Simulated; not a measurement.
# O6EuTa2, revPBE +U: a self-consistent calculation at fixed positions

Program: an electronic-structure code (development build), plane waves with its own PAW datasets. The cell matches entry 4031495 of the Crystallography Open Database, at 0.983 times its volume per atom.

## Input

Lengths are in Å, energies in eV and positions fractional. Keys for the starting density, mixing and convergence are left out.

```yaml
crystal:
  lattice:
    - [3.855564, 0.0, 0.0]
    - [0.0, 3.855564, 0.0]
    - [0.0, 0.0, 7.752696]
  atoms:
    - { symbol: O, position: [0.0, 0.5, 0.221] }
    - { symbol: O, position: [0.0, 0.5, 0.779] }
    - { symbol: O, position: [0.5, 0.5, 0.5] }
    - { symbol: O, position: [0.5, 0.5, 0.0] }
    - { symbol: Eu, position: [0.0, 0.0, 0.0], spin: 7.0 }
    - { symbol: O, position: [0.5, 0.0, 0.224] }
    - { symbol: O, position: [0.5, 0.0, 0.776] }
    - { symbol: Ta, position: [0.5, 0.5, 0.2595] }
    - { symbol: Ta, position: [0.5, 0.5, 0.7405] }
kpoints:
  mp_grid: { grid: [5, 5, 3], shift: [0.5, 0.5, 0.0] }
magnetization:
  spin_polarized: true
scf:
  occupations: { method: fermi_dirac }
hamiltonian:
  pseudopotentials: { kind: paw }
  xc: revpbe
  hubbard:
    projectors: all-electron-ortho-atomic
    sites: [{ species: Eu, l: f, u_eff: 3.65 }]
    double_counting: amf
basis:
  ecutwfc: 420
```

## Result

- Free energy: -32081.1699 eV per cell, -3564.5744 eV per atom (its zero depends on the PAW datasets)
- Energy extrapolated to zero smearing: -32081.1208 eV per cell
- Valence electrons: 79
- k-points at the start of the run: 38 (the crystal's symmetry wasn't imposed)
- Spin: collinear
- Total spin moment of the cell: about 0.8 μB

Electrons near each atom are the smooth valence density's integral over a sphere (radii in Å: O 0.95, Eu 1.40, Ta 1.40). The spheres may overlap, only waves up to 11 Å⁻¹ are summed, and the values aren't ionic charges. The spin moments are the program's own, from other spheres that don't overlap.

| Atom | Electrons | Spin moment, μB |
|---|---|---|
| O 1 | 5.87 | 0.00 |
| O 2 | 5.87 | 0.00 |
| O 3 | 5.90 | 0.00 |
| O 4 | 5.85 | 0.00 |
| Eu 5 | 14.84 | 0.71 |
| O 6 | 5.87 | 0.00 |
| O 7 | 5.87 | 0.00 |
| Ta 8 | 12.29 | 0.01 |
| Ta 9 | 12.29 | 0.01 |

Eigenvalues of the Hubbard occupation matrices (spin up; spin down):

- Eu 5 4f: 0.00 0.00 0.01 0.71 0.99 0.99 1.00; 0.00 0.01 0.01 0.01 0.98 0.99 1.00

Long-wave Fourier components of the smooth valence density, as its integral over the cell times exp(-iG·r), in electrons:

| h k l | d, Å | Re | Im |
|---|---|---|---|
| 0 0 1 | 7.753 | 17.9 | 0.00 |
| 0 0 2 | 3.876 | -13.5 | 0.00 |
| 0 1 0 | 3.856 | -14.8 | 0.00 |
| 1 0 0 | 3.856 | -14.8 | 0.00 |
| 0 1 1 | 3.452 | 11.5 | 0.00 |
| 0 1 -1 | 3.452 | 11.5 | 0.00 |
| 1 0 1 | 3.452 | 11.9 | 0.00 |
| 1 0 -1 | 3.452 | 11.9 | 0.00 |
| 0 1 2 | 2.734 | 11.8 | 0.00 |
| 0 1 -2 | 2.734 | 11.8 | 0.00 |
| 1 0 2 | 2.734 | 12.0 | 0.00 |
| 1 0 -2 | 2.734 | 12.0 | 0.00 |
| 1 1 0 | 2.726 | 11.9 | 0.00 |
| 1 -1 0 | 2.726 | 11.9 | 0.00 |

This state isn't known to be the ground state.
